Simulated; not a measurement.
# BePd, PBE: a self-consistent calculation at fixed positions

Program: an electronic-structure code (development build), plane waves with its own PAW datasets. The cell matches entry 9008808 of the Crystallography Open Database, at 1.032 times its volume per atom.

## Input

Lengths are in Å, energies in eV and positions fractional. Keys for the starting density, mixing and convergence are left out.

```yaml
crystal:
  lattice:
    - [2.8427, 0.0, 0.0]
    - [0.0, 2.8427, 0.0]
    - [0.0, 0.0, 2.8427]
  atoms:
    - { symbol: Be, position: [0.0, 0.0, 0.0] }
    - { symbol: Pd, position: [0.5, 0.5, 0.5] }
kpoints:
  mp_grid: { grid: [6, 6, 6], shift: [0.5, 0.5, 0.5] }
magnetization:
  spin_polarized: false
scf:
  occupations: { method: fermi_dirac, width: 0.0261 }
  lower_state_search: "off"
hamiltonian:
  pseudopotentials: { kind: paw }
  xc: pbe
basis:
  ecutwfc: 420
```

## Result

- Free energy: -7066.7285 eV per cell, -3533.3643 eV per atom (its zero depends on the PAW datasets)
- Energy extrapolated to zero smearing: -7066.7258 eV per cell
- Valence electrons: 20
- k-points at the start of the run: 10
- Spin: not polarised

Electrons near each atom are the smooth valence density's integral over a sphere (radii in Å: Be 1.31, Pd 1.40). The spheres may overlap, only waves up to 11 Å⁻¹ are summed, and the values aren't ionic charges.

| Atom | Electrons |
|---|---|
| Be 1 | 2.10 |
| Pd 2 | 17.53 |

Long-wave Fourier components of the smooth valence density, as its integral over the cell times exp(-iG·r), in electrons:

| h k l | d, Å | Re | Im |
|---|---|---|---|
| 0 0 1 | 2.843 | -10.6 | 0.00 |
| 0 1 0 | 2.843 | -10.6 | 0.00 |
| 1 0 0 | 2.843 | -10.6 | 0.00 |
| 0 1 1 | 2.010 | 7.44 | 0.00 |
| 0 1 -1 | 2.010 | 7.44 | 0.00 |
| 1 0 1 | 2.010 | 7.44 | 0.00 |
| 1 0 -1 | 2.010 | 7.44 | 0.00 |
| 1 1 0 | 2.010 | 7.44 | 0.00 |
| 1 -1 0 | 2.010 | 7.44 | 0.00 |
| 1 1 1 | 1.641 | -5.25 | 0.00 |
| 1 1 -1 | 1.641 | -5.25 | 0.00 |
| 1 -1 1 | 1.641 | -5.25 | 0.00 |
| 1 -1 -1 | 1.641 | -5.25 | 0.00 |
| 0 0 2 | 1.421 | 3.59 | 0.00 |

This state isn't known to be the ground state.
